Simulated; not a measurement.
# H4Cr4O8, PBE +U: a self-consistent calculation at fixed positions

Program: an electronic-structure code (development build), plane waves with its own PAW datasets. The cell is a known structure type with other elements put in, at an estimated volume. It was generated, and needn't be a real material.

## Input

Lengths are in Å, energies in eV and positions fractional. Keys for the starting density, mixing and convergence are left out.

```yaml
crystal:
  lattice:
    - [3.13078382, 0.0, 0.0]
    - [1.56539191, -6.39969099, 0.0]
    - [0.0, 0.0, -7.91904178]
  atoms:
    - { symbol: H, position: [0.0, 0.0, 0.0] }
    - { symbol: H, position: [0.0, 0.0, 0.5] }
    - { symbol: H, position: [0.0, 0.0, 0.25] }
    - { symbol: H, position: [0.0, 0.0, 0.75] }
    - { symbol: Cr, position: [0.325, 0.35, 0.375], spin: 3.0 }
    - { symbol: Cr, position: [0.325, 0.35, 0.875], spin: 3.0 }
    - { symbol: Cr, position: [0.675, 0.65, 0.125], spin: 3.0 }
    - { symbol: Cr, position: [0.675, 0.65, 0.625], spin: 3.0 }
    - { symbol: O, position: [0.706, 0.588, 0.375] }
    - { symbol: O, position: [0.706, 0.588, 0.875] }
    - { symbol: O, position: [0.294, 0.412, 0.125] }
    - { symbol: O, position: [0.294, 0.412, 0.625] }
    - { symbol: O, position: [0.925, 0.15, 0.375] }
    - { symbol: O, position: [0.925, 0.15, 0.875] }
    - { symbol: O, position: [0.075, 0.85, 0.125] }
    - { symbol: O, position: [0.075, 0.85, 0.625] }
kpoints:
  mp_grid: { grid: [6, 3, 3], shift: [0.0, 0.5, 0.5] }
magnetization:
  spin_polarized: true
scf:
  occupations: { method: fermi_dirac }
hamiltonian:
  pseudopotentials: { kind: paw }
  xc: pbe
  hubbard:
    projectors: all-electron-ortho-atomic
    sites: [{ species: Cr, l: d, u_eff: 4.02 }]
basis:
  ecutwfc: 420
```

## Result

- Free energy: -18108.4740 eV per cell, -1131.7796 eV per atom (its zero depends on the PAW datasets)
- Energy extrapolated to zero smearing: -18108.4740 eV per cell
- Valence electrons: 108
- k-points at the start of the run: 20
- Spin: collinear
- Total spin moment of the cell: about 12.0 μB

Electrons near each atom are the smooth valence density's integral over a sphere (radii in Å: H 0.66, Cr 1.40, O 0.95). The spheres may overlap, only waves up to 11 Å⁻¹ are summed, and the values aren't ionic charges. The spin moments are the program's own, from other spheres that don't overlap.

| Atom | Electrons | Spin moment, μB |
|---|---|---|
| H 1 | 0.57 | 0.01 |
| H 2 | 0.57 | 0.01 |
| H 3 | 0.57 | 0.01 |
| H 4 | 0.57 | 0.01 |
| Cr 5 | 13.51 | 2.56 |
| Cr 6 | 13.51 | 2.56 |
| Cr 7 | 13.51 | 2.56 |
| Cr 8 | 13.51 | 2.56 |
| O 9 | 5.69 | -0.10 |
| O 10 | 5.69 | -0.10 |
| O 11 | 5.69 | -0.10 |
| O 12 | 5.69 | -0.10 |
| O 13 | 5.70 | -0.03 |
| O 14 | 5.70 | -0.03 |
| O 15 | 5.70 | -0.03 |
| O 16 | 5.70 | -0.03 |

Long-wave Fourier components of the smooth valence density, as the integral over the cell of the density times exp(-iG·r), in electrons:

| h k l | d, Å | Re | Im |
|---|---|---|---|
| 0 1 0 | 6.400 | -32.0 | 0.00 |
| 0 1 2 | 3.367 | 37.2 | 0.00 |
| 0 1 -2 | 3.367 | -37.2 | 0.00 |
| 0 2 0 | 3.200 | -7.12 | 0.00 |
| 1 0 0 | 3.041 | -3.68 | 0.00 |
| 1 1 0 | 3.041 | -3.68 | 0.00 |
| 1 2 0 | 2.524 | 48.0 | 0.00 |
| 1 -1 0 | 2.524 | 48.0 | 0.00 |
| 0 2 2 | 2.489 | -2.13 | 0.00 |
| 0 2 -2 | 2.489 | 2.13 | 0.00 |
| 1 0 2 | 2.412 | 6.83 | 0.00 |
| 1 0 -2 | 2.412 | -6.83 | 0.00 |
| 1 1 2 | 2.412 | -6.83 | 0.00 |
| 1 1 -2 | 2.412 | 6.83 | 0.00 |

This state isn't known to be the ground state.
